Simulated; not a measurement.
# Mo6Si2, PBE: a self-consistent calculation at fixed positions

Program: an electronic-structure code (development build), plane waves with its own PAW datasets. The cell matches entry 1538778 of the Crystallography Open Database, at 1.066 times its volume per atom.

## Input

Lengths are in Å, energies in eV and positions fractional. Keys for the starting density, mixing and convergence are left out.

```yaml
crystal:
  lattice:
    - [4.991567, 0.0, 0.0]
    - [0.0, 4.991567, 0.0]
    - [0.0, 0.0, 4.991567]
  atoms:
    - { symbol: Mo, position: [0.25, 0.0, 0.5] }
    - { symbol: Mo, position: [0.5, 0.75, 0.0] }
    - { symbol: Mo, position: [0.75, 0.0, 0.5] }
    - { symbol: Mo, position: [0.5, 0.25, 0.0] }
    - { symbol: Mo, position: [0.0, 0.5, 0.75] }
    - { symbol: Mo, position: [0.0, 0.5, 0.25] }
    - { symbol: Si, position: [0.0, 0.0, 0.0] }
    - { symbol: Si, position: [0.5, 0.5, 0.5] }
kpoints:
  mp_grid: { grid: [4, 4, 4], shift: [0.5, 0.5, 0.5] }
magnetization:
  spin_polarized: false
scf:
  occupations: { method: fermi_dirac }
  lower_state_search: "off"
hamiltonian:
  pseudopotentials: { kind: paw }
  xc: pbe
basis:
  ecutwfc: 420
```

## Result

- Free energy: -31010.2252 eV per cell, -3876.2781 eV per atom (its zero depends on the PAW datasets)
- Energy extrapolated to zero smearing: -31010.1680 eV per cell
- Valence electrons: 92
- k-points at the start of the run: 4
- Spin: not polarised

Electrons near each atom are the smooth valence density's integral over a sphere (radii in Å: Mo 1.40, Si 1.40). The spheres may overlap, only waves up to 11 Å⁻¹ are summed, and the values aren't ionic charges.

| Atom | Electrons |
|---|---|
| Mo 1 | 12.83 |
| Mo 2 | 12.83 |
| Mo 3 | 12.83 |
| Mo 4 | 12.83 |
| Mo 5 | 12.83 |
| Mo 6 | 12.83 |
| Si 7 | 3.59 |
| Si 8 | 3.59 |

Long-wave Fourier components of the smooth valence density, as its integral over the cell times exp(-iG·r), in electrons:

| h k l | d, Å | Re | Im |
|---|---|---|---|
| 0 1 1 | 3.530 | -14.8 | 0.00 |
| 0 1 -1 | 3.530 | -14.8 | 0.00 |
| 1 0 1 | 3.530 | -14.8 | 0.00 |
| 1 0 -1 | 3.530 | -14.8 | 0.00 |
| 1 1 0 | 3.530 | -14.8 | 0.00 |
| 1 -1 0 | 3.530 | -14.8 | 0.00 |
| 0 0 2 | 2.496 | 13.5 | 0.00 |
| 0 2 0 | 2.496 | 13.5 | 0.00 |
| 2 0 0 | 2.496 | 13.5 | 0.00 |
| 0 1 2 | 2.232 | 20.8 | 0.00 |
| 0 1 -2 | 2.232 | 20.8 | 0.00 |
| 0 2 1 | 2.232 | -20.8 | 0.00 |
| 0 2 -1 | 2.232 | -20.8 | 0.00 |
| 1 0 2 | 2.232 | -20.8 | 0.00 |

This state isn't known to be the ground state.
